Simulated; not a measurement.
# Ta8S16, r2SCAN: a self-consistent calculation at fixed positions

Program: an electronic-structure code (development build), plane waves with its own PAW datasets. The cell is a slab in vacuum. It was generated, and needn't be a real material.

## Input

Lengths are in Å, energies in eV and positions fractional. Keys for the starting density, mixing and convergence are left out.

```yaml
crystal:
  lattice:
    - [12.571716, 0.0, 0.0]
    - [-0.122711, 5.861209, 0.0]
    - [0.0, 0.0, 22.53781842]
  atoms:
    - { symbol: Ta, position: [0.282421, 0.323428, 0.39578256] }
    - { symbol: Ta, position: [0.248649, 0.783605, 0.45593769] }
    - { symbol: Ta, position: [0.261375, 0.311904, 0.52819433] }
    - { symbol: Ta, position: [0.236314, 0.79864, 0.61486248] }
    - { symbol: Ta, position: [0.76725, 0.297936, 0.39680834] }
    - { symbol: Ta, position: [0.745673, 0.742222, 0.46572606] }
    - { symbol: Ta, position: [0.744221, 0.281144, 0.54056297] }
    - { symbol: Ta, position: [0.759325, 0.804269, 0.61676547] }
    - { symbol: S, position: [0.124231, 0.600952, 0.38706422] }
    - { symbol: S, position: [0.127446, 0.129072, 0.46422849] }
    - { symbol: S, position: [0.112249, 0.660535, 0.53387327] }
    - { symbol: S, position: [0.119804, 0.145194, 0.62285613] }
    - { symbol: S, position: [0.61807, 0.887653, 0.37714387] }
    - { symbol: S, position: [0.632596, 0.432182, 0.4558958] }
    - { symbol: S, position: [0.599899, 0.926416, 0.53602282] }
    - { symbol: S, position: [0.623818, 0.473021, 0.61322976] }
    - { symbol: S, position: [0.370289, 0.62662, 0.3825059] }
    - { symbol: S, position: [0.390467, 0.118449, 0.47050408] }
    - { symbol: S, position: [0.395181, 0.618569, 0.54086248] }
    - { symbol: S, position: [0.389521, 0.101823, 0.6032857] }
    - { symbol: S, position: [0.886119, 0.920986, 0.38162395] }
    - { symbol: S, position: [0.885375, 0.479888, 0.45986142] }
    - { symbol: S, position: [0.896677, 0.931478, 0.52284257] }
    - { symbol: S, position: [0.88117, 0.470394, 0.59841759] }
kpoints:
  mp_grid: { grid: [2, 3, 1], shift: [0.5, 0.5, 0.0] }
magnetization:
  spin_polarized: false
scf:
  occupations: { method: fermi_dirac }
  lower_state_search: "off"
hamiltonian:
  pseudopotentials: { kind: paw }
  xc: r2scan
efield:
  axis: 3
  dipole_correction: true
  amplitude: -0.059
basis:
  ecutwfc: 500
```

## Result

- Free energy: -94052.1353 eV per cell, -3918.8390 eV per atom (its zero depends on the PAW datasets)
- Energy extrapolated to zero smearing: -94051.9035 eV per cell
- Valence electrons: 200
- k-points at the start of the run: 3
- Spin: not polarised

Electrons near each atom are the smooth valence density's integral over a sphere (radii in Å: Ta 1.40, S 1.32). The spheres may overlap, only waves up to 11 Å⁻¹ are summed, and the values aren't ionic charges.

| Atom | Electrons |
|---|---|
| Ta 1 | 11.33 |
| Ta 2 | 11.05 |
| Ta 3 | 11.07 |
| Ta 4 | 10.79 |
| Ta 5 | 11.06 |
| Ta 6 | 11.18 |
| Ta 7 | 10.97 |
| Ta 8 | 10.78 |
| S 9 | 5.27 |
| S 10 | 5.35 |
| S 11 | 5.28 |
| S 12 | 5.14 |
| S 13 | 5.06 |
| S 14 | 5.64 |
| S 15 | 5.18 |
| S 16 | 5.25 |
| S 17 | 5.66 |
| S 18 | 5.44 |
| S 19 | 5.25 |
| S 20 | 5.19 |
| S 21 | 5.10 |
| S 22 | 5.51 |
| S 23 | 5.20 |
| S 24 | 5.31 |

Long-wave Fourier components of the smooth valence density, as its integral over the cell times exp(-iG·r), in electrons:

| h k l | d, Å | Re | Im |
|---|---|---|---|
| 0 0 1 | 22.538 | -171 | -0.78 |
| 1 0 0 | 12.569 | -0.99 | -0.09 |
| 0 0 2 | 11.269 | 100 | 2.07 |
| 1 0 1 | 10.977 | 0.22 | 1.04 |
| 1 0 -1 | 10.977 | 1.87 | -0.79 |
| 1 0 2 | 8.390 | 0.77 | -0.88 |
| 1 0 -2 | 8.390 | -2.90 | 0.44 |
| 0 0 3 | 7.513 | -23.8 | -3.71 |
| 1 0 3 | 6.449 | -1.86 | -0.53 |
| 1 0 -3 | 6.449 | 3.58 | 1.25 |
| 2 0 0 | 6.285 | -75.4 | 5.44 |
| 2 0 1 | 6.053 | 69.5 | -4.91 |
| 2 0 -1 | 6.053 | 60.3 | -5.33 |
| 0 1 0 | 5.861 | -7.14 | 6.63 |

This state isn't known to be the ground state.
